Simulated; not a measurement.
# O6F2K6C2, PBE: a self-consistent calculation at fixed positions

Program: an electronic-structure code (development build), plane waves with its own PAW datasets. The cell is a known structure type with other elements put in, at an estimated volume. It was generated, and needn't be a real material.

## Input

Lengths are in Å, energies in eV and positions fractional. Keys for the starting density, mixing and convergence are left out.

```yaml
crystal:
  lattice:
    - [3.751752, 2.166077, 5.611434]
    - [-3.751752, 2.166077, 5.611434]
    - [0.0, -4.332155, 5.611434]
  atoms:
    - { symbol: O, position: [0.9163, 0.75, 0.5837] }
    - { symbol: O, position: [0.5837, 0.9163, 0.75] }
    - { symbol: O, position: [0.75, 0.5837, 0.9163] }
    - { symbol: O, position: [0.0837, 0.25, 0.4163] }
    - { symbol: O, position: [0.4163, 0.0837, 0.25] }
    - { symbol: O, position: [0.25, 0.4163, 0.0837] }
    - { symbol: F, position: [0.0, 0.0, 0.0] }
    - { symbol: F, position: [0.5, 0.5, 0.5] }
    - { symbol: K, position: [0.318, 0.75, 0.182] }
    - { symbol: K, position: [0.182, 0.318, 0.75] }
    - { symbol: K, position: [0.75, 0.182, 0.318] }
    - { symbol: K, position: [0.682, 0.25, 0.818] }
    - { symbol: K, position: [0.818, 0.682, 0.25] }
    - { symbol: K, position: [0.25, 0.818, 0.682] }
    - { symbol: C, position: [0.75, 0.75, 0.75] }
    - { symbol: C, position: [0.25, 0.25, 0.25] }
kpoints:
  mp_grid: { grid: [3, 3, 3], shift: [0.0, 0.0, 0.0] }
magnetization:
  spin_polarized: false
scf:
  occupations: { method: gaussian, width: 0.1901 }
  lower_state_search: "off"
hamiltonian:
  pseudopotentials: { kind: paw }
  xc: pbe
basis:
  ecutwfc: 420
```

## Result

- Free energy: -14760.9440 eV per cell, -922.5590 eV per atom (its zero depends on the PAW datasets)
- Energy extrapolated to zero smearing: -14760.9440 eV per cell
- Valence electrons: 112
- k-points at the start of the run: 6
- Spin: not polarised

Electrons near each atom are the smooth valence density's integral over a sphere (radii in Å: O 0.95, F 0.96, K 1.40, C 1.06). The spheres may overlap, only waves up to 11 Å⁻¹ are summed, and the values aren't ionic charges.

| Atom | Electrons |
|---|---|
| O 1 | 6.02 |
| O 2 | 6.02 |
| O 3 | 6.02 |
| O 4 | 6.02 |
| O 5 | 6.02 |
| O 6 | 6.02 |
| F 7 | 6.70 |
| F 8 | 6.70 |
| K 9 | 7.85 |
| K 10 | 7.85 |
| K 11 | 7.85 |
| K 12 | 7.85 |
| K 13 | 7.85 |
| K 14 | 7.85 |
| C 15 | 6.49 |
| C 16 | 6.49 |

Long-wave Fourier components of the smooth valence density, as the integral over the cell of the density times exp(-iG·r), in electrons:

| h k l | d, Å | Re | Im |
|---|---|---|---|
| 0 1 1 | 5.144 | -3.60 | 0.00 |
| 1 0 1 | 5.144 | -3.60 | 0.00 |
| 1 1 0 | 5.144 | -3.60 | 0.00 |
| 0 1 -1 | 3.752 | 8.17 | 0.00 |
| 1 0 -1 | 3.752 | 8.17 | 0.00 |
| 1 -1 0 | 3.752 | 8.17 | 0.00 |
| 1 1 2 | 3.532 | 27.4 | 0.00 |
| 1 2 1 | 3.532 | 27.4 | 0.00 |
| 2 1 1 | 3.532 | 27.4 | 0.00 |
| 0 1 2 | 3.119 | 8.57 | 0.00 |
| 0 2 1 | 3.119 | -8.57 | 0.00 |
| 1 0 2 | 3.119 | -8.57 | 0.00 |
| 1 2 0 | 3.119 | 8.57 | 0.00 |
| 2 0 1 | 3.119 | 8.57 | 0.00 |

This state isn't known to be the ground state.
